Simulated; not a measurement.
# N2F6H6Ga2, PBE: a self-consistent calculation at fixed positions

Program: an electronic-structure code (development build), plane waves with its own PAW datasets. The cell is a slab in vacuum. It was generated, and needn't be a real material.

## Input

Lengths are in Å, energies in eV and positions fractional. Keys for the starting density, mixing and convergence are left out.

```yaml
crystal:
  lattice:
    - [5.594865, 0.0, 0.0]
    - [-2.882843, -7.137402, 0.0]
    - [0.0, 0.0, 19.4902698]
  atoms:
    - { symbol: "N", position: [0.995958, 0.46686, 0.51194864] }
    - { symbol: "N", position: [0.032835, 0.988768, 0.49982733] }
    - { symbol: F, position: [0.37798, 0.340852, 0.43611505] }
    - { symbol: F, position: [0.383422, 0.811261, 0.44630629] }
    - { symbol: F, position: [0.725415, 0.659586, 0.47432577] }
    - { symbol: F, position: [0.552042, 0.879549, 0.56388495] }
    - { symbol: H, position: [0.064115, 0.590813, 0.53831521] }
    - { symbol: H, position: [0.131024, 0.907072, 0.4881743] }
    - { symbol: H, position: [0.062596, 0.058939, 0.54765876] }
    - { symbol: H, position: [0.175082, 0.468057, 0.48320552] }
    - { symbol: Ga, position: [0.713517, 0.409266, 0.47358984] }
    - { symbol: Ga, position: [0.706508, 0.907608, 0.47247338] }
    - { symbol: H, position: [0.036356, 0.388556, 0.54034754] }
    - { symbol: H, position: [0.12239, 0.106495, 0.4796192] }
    - { symbol: F, position: [0.534364, 0.362733, 0.5575287] }
    - { symbol: F, position: [0.67774, 0.142172, 0.47029688] }
kpoints:
  mp_grid: { grid: [4, 3, 1], shift: [0.0, 0.0, 0.0] }
magnetization:
  spin_polarized: false
scf:
  occupations: { method: cold, width: 0.0234 }
  lower_state_search: "off"
hamiltonian:
  pseudopotentials: { kind: paw }
  xc: pbe
efield:
  axis: 3
  dipole_correction: true
  amplitude: -0.168
basis:
  ecutwfc: 420
```

## Result

- Free energy: -13281.4722 eV per cell, -830.0920 eV per atom (its zero depends on the PAW datasets)
- Energy extrapolated to zero smearing: -13281.4722 eV per cell
- Valence electrons: 84
- k-points at the start of the run: 7
- Spin: not polarised

Electrons near each atom are the smooth valence density's integral over a sphere (radii in Å: N 1.02, F 0.96, H 0.66, Ga 1.40). The spheres may overlap, only waves up to 11 Å⁻¹ are summed, and the values aren't ionic charges.

| Atom | Electrons |
|---|---|
| N 1 | 5.75 |
| N 2 | 5.69 |
| F 3 | 6.68 |
| F 4 | 6.74 |
| F 5 | 6.76 |
| F 6 | 6.68 |
| H 7 | 0.92 |
| H 8 | 0.96 |
| H 9 | 0.86 |
| H 10 | 0.73 |
| Ga 11 | 13.50 |
| Ga 12 | 13.52 |
| H 13 | 1.19 |
| H 14 | 1.12 |
| F 15 | 6.70 |
| F 16 | 6.75 |

Long-wave Fourier components of the smooth valence density, as its integral over the cell times exp(-iG·r), in electrons:

| h k l | d, Å | Re | Im |
|---|---|---|---|
| 0 0 1 | 19.490 | -80.6 | -5.58 |
| 0 0 2 | 9.745 | 70.8 | 10.8 |
| 0 1 0 | 7.137 | 0.05 | -0.58 |
| 0 1 1 | 6.702 | -0.11 | 0.72 |
| 0 1 -1 | 6.702 | -0.02 | 0.24 |
| 0 0 3 | 6.497 | -56.5 | -15.5 |
| 0 1 2 | 5.758 | 0.02 | -0.46 |
| 0 1 -2 | 5.758 | 0.21 | 0.03 |
| 1 -1 0 | 5.230 | -0.09 | 0.27 |
| 1 0 0 | 5.188 | -19.8 | 24.8 |
| 1 -1 1 | 5.051 | 0.10 | -1.00 |
| 1 -1 -1 | 5.051 | 0.26 | 0.77 |
| 1 0 1 | 5.013 | 18.9 | -23.6 |
| 1 0 -1 | 5.013 | 17.1 | -25.5 |

This state isn't known to be the ground state.
